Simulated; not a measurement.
# I2As6Li2, HSE06: a self-consistent calculation at fixed positions

Program: an electronic-structure code (development build), plane waves with its own PAW datasets. The cell is a known structure type with other elements put in, then strained and with its atoms displaced. It was generated, and needn't be a real material.

## Input

Lengths are in Å, energies in eV and positions fractional. Keys for the starting density, mixing and convergence are left out.

```yaml
crystal:
  lattice:
    - [3.398759, 5.372751, 0.081279]
    - [-3.32841, 5.332135, 0.144369]
    - [-0.059558, 0.122985, 6.263379]
  atoms:
    - { symbol: I, position: [0.303485, 0.307888, 0.236836] }
    - { symbol: I, position: [0.694546, 0.715873, 0.747287] }
    - { symbol: As, position: [0.295, 0.681677, 0.978396] }
    - { symbol: As, position: [0.316422, 0.037111, 0.449168] }
    - { symbol: As, position: [0.025271, 0.348186, 0.970952] }
    - { symbol: As, position: [0.617583, 0.372659, 0.520092] }
    - { symbol: As, position: [0.647924, 0.009818, 0.959733] }
    - { symbol: As, position: [0.037377, 0.641615, 0.506112] }
    - { symbol: Li, position: [0.952642, 0.011117, 0.343967] }
    - { symbol: Li, position: [0.975942, 0.029502, 0.703973] }
kpoints:
  mp_grid: { grid: [2, 2, 2], shift: [0, 0, 0] }
magnetization:
  spin_polarized: false
scf:
  occupations: { method: fermi_dirac }
hamiltonian:
  pseudopotentials: { kind: paw }
  xc: hse06
basis:
  ecutwfc: 420
```

## Result

The hybrid ran on the mesh above. Its free energy and density were then corrected to a 3×3×3 mesh, by adding the change that a PBE run showed between the two meshes.

- Free energy: -44574.6506 eV per cell, -4457.4651 eV per atom (its zero depends on the PAW datasets)
- Valence electrons: 130
- k-points at the start of the run: 8
- Spin: not polarised

Electrons near each atom are the smooth valence density's integral over a sphere (radii in Å: I 1.40, As 1.40, Li 1.40). The spheres may overlap, only waves up to 11 Å⁻¹ are summed, and the values aren't ionic charges.

| Atom | Electrons |
|---|---|
| I 1 | 15.62 |
| I 2 | 15.35 |
| As 3 | 13.67 |
| As 4 | 14.49 |
| As 5 | 13.99 |
| As 6 | 13.76 |
| As 7 | 14.17 |
| As 8 | 14.01 |
| Li 9 | 2.96 |
| Li 10 | 2.90 |

Long-wave Fourier components of the smooth valence density, as its integral over the cell times exp(-iG·r), in electrons:

| h k l | d, Å | Re | Im |
|---|---|---|---|
| 0 0 1 | 6.258 | -1.27 | 6.00 |
| 1 0 0 | 5.728 | -5.55 | -9.39 |
| 0 1 0 | 5.660 | -7.70 | -1.86 |
| 1 1 0 | 5.349 | -21.5 | 7.63 |
| 0 1 1 | 4.279 | -21.1 | -0.55 |
| 1 0 1 | 4.237 | -27.2 | 0.59 |
| 1 0 -1 | 4.214 | 29.2 | -1.30 |
| 1 1 1 | 4.151 | 5.25 | 2.43 |
| 0 1 -1 | 4.121 | 25.3 | 3.25 |
| 1 1 -1 | 3.986 | -15.1 | -0.19 |
| 1 -1 0 | 3.363 | -4.39 | 0.08 |
| 2 1 0 | 3.168 | -7.72 | -0.23 |
| 1 2 0 | 3.134 | -11.6 | 1.59 |
| 0 0 2 | 3.129 | 34.1 | 12.9 |

This state isn't known to be the ground state.
